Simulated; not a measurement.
# NaScSe2, PBE: a self-consistent calculation at fixed positions

Program: an electronic-structure code (development build), plane waves with its own PAW datasets. The cell is strained, with displaced atoms. It was generated, and needn't be a real material.

## Input

Lengths are in Å, energies in eV and positions fractional. Keys for the starting density, mixing and convergence are left out.

```yaml
crystal:
  lattice:
    - [1.957323, 3.383804, 0.001961]
    - [-1.956632, 3.383405, -0.002347]
    - [0.007357, -2.256125, 6.877592]
  atoms:
    - { symbol: Na, position: [0.986175, 0.006691, 0.986893] }
    - { symbol: Sc, position: [0.490046, 0.49342, 0.495447] }
    - { symbol: Se, position: [0.24624, 0.224939, 0.725959] }
    - { symbol: Se, position: [0.776744, 0.739668, 0.284539] }
kpoints:
  mp_grid: { grid: [5, 5, 3], shift: [0.0, 0.0, 0.0] }
magnetization:
  spin_polarized: false
scf:
  occupations: { method: fermi_dirac }
  lower_state_search: "off"
hamiltonian:
  pseudopotentials: { kind: paw }
  xc: pbe
basis:
  ecutwfc: 420
```

## Result

- Free energy: -14566.6755 eV per cell, -3641.6689 eV per atom (its zero depends on the PAW datasets)
- Energy extrapolated to zero smearing: -14566.6753 eV per cell
- Valence electrons: 52
- k-points at the start of the run: 38
- Spin: not polarised

Electrons near each atom are the smooth valence density's integral over a sphere (radii in Å: Na 1.40, Sc 1.40, Se 1.40). The spheres may overlap, only waves up to 11 Å⁻¹ are summed, and the values aren't ionic charges.

| Atom | Electrons |
|---|---|
| Na 1 | 8.27 |
| Sc 2 | 9.51 |
| Se 3 | 15.13 |
| Se 4 | 15.15 |

Long-wave Fourier components of the smooth valence density, as its integral over the cell times exp(-iG·r), in electrons:

| h k l | d, Å | Re | Im |
|---|---|---|---|
| 0 0 1 | 6.878 | -6.73 | 0.61 |
| 0 0 2 | 3.439 | -8.29 | 3.02 |
| 1 0 0 | 3.345 | 2.35 | 0.01 |
| 0 1 0 | 3.342 | 1.20 | -0.45 |
| 1 1 -1 | 3.339 | 1.12 | -0.70 |
| 0 1 -1 | 3.220 | -9.04 | -4.05 |
| 1 0 -1 | 3.217 | -9.33 | 1.16 |
| 1 1 0 | 3.215 | -9.21 | 0.12 |
| 1 0 1 | 2.834 | 32.4 | -0.49 |
| 1 1 -2 | 2.829 | 32.7 | 1.65 |
| 0 1 1 | 2.829 | 32.8 | 2.27 |
| 0 1 -2 | 2.621 | 6.77 | -0.08 |
| 1 1 1 | 2.616 | 7.08 | 0.10 |
| 1 0 -2 | 2.616 | 6.04 | -0.56 |

This state isn't known to be the ground state.
